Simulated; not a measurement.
# Se2HoRb, PBE: a self-consistent calculation at fixed positions

Program: an electronic-structure code (development build), plane waves with its own PAW datasets. The cell is strained, with displaced atoms. It was generated, and needn't be a real material.

## Input

Lengths are in Å, energies in eV and positions fractional. Keys for the starting density, mixing and convergence are left out.

```yaml
crystal:
  lattice:
    - [2.105358, 3.649195, -0.117112]
    - [-2.068321, 3.627812, -0.02604]
    - [-2.252157, 1.046511, 7.813386]
  symmetry: { detect: false, time_reversal: true }
  atoms:
    - { symbol: Se, position: [0.240331, 0.514007, 0.705618] }
    - { symbol: Se, position: [0.768343, 0.467699, 0.289889] }
    - { symbol: Ho, position: [0.511429, 0.988851, 0.499161], spin: 4.0 }
    - { symbol: Rb, position: [0.001859, 0.994504, 0.000681] }
kpoints:
  mp_grid: { grid: [5, 5, 3], shift: [0.0, 0.5, 0.0] }
magnetization:
  spin_polarized: true
scf:
  occupations: { method: fermi_dirac }
  lower_state_search: standard
hamiltonian:
  pseudopotentials: { kind: paw }
  xc: pbe
basis:
  ecutwfc: 420
```

## Result

- Free energy: -25531.3289 eV per cell, -6382.8322 eV per atom (its zero depends on the PAW datasets)
- Energy extrapolated to zero smearing: -25531.3110 eV per cell
- Valence electrons: 62
- k-points at the start of the run: 38
- Spin: collinear
- Total spin moment of the cell: about 3.9 μB

Electrons near each atom are the smooth valence density's integral over a sphere (radii in Å: Se 1.40, Ho 1.40, Rb 1.40). The spheres may overlap, only waves up to 11 Å⁻¹ are summed, and the values aren't ionic charges. The spin moments are the program's own, from other spheres that don't overlap.

| Atom | Electrons | Spin moment, μB |
|---|---|---|
| Se 1 | 15.11 | 0.04 |
| Se 2 | 15.10 | 0.04 |
| Ho 3 | 18.74 | 3.77 |
| Rb 4 | 7.49 | 0.00 |

Long-wave Fourier components of the smooth valence density, as its integral over the cell times exp(-iG·r), in electrons:

| h k l | d, Å | Re | Im |
|---|---|---|---|
| 0 0 1 | 7.782 | -19.4 | -0.25 |
| 0 0 2 | 3.891 | -0.82 | -0.50 |
| 1 1 0 | 3.615 | -8.46 | 0.19 |
| 0 1 1 | 3.572 | -6.89 | -0.76 |
| 1 0 0 | 3.558 | -7.62 | 0.95 |
| 1 0 -1 | 3.526 | -3.94 | -0.20 |
| 1 1 1 | 3.434 | -3.73 | -0.89 |
| 0 1 0 | 3.426 | -4.01 | -0.16 |
| 1 1 -1 | 3.142 | 39.7 | 0.37 |
| 0 1 2 | 3.092 | 38.6 | 2.99 |
| 1 0 1 | 3.007 | 38.2 | -1.23 |
| 1 0 -2 | 2.950 | 0.07 | 0.57 |
| 0 1 -1 | 2.828 | -0.66 | -0.33 |
| 1 1 2 | 2.816 | 0.47 | 0.50 |

This state isn't known to be the ground state. An open f shell has many self-consistent states, and a run often ends in a higher one.
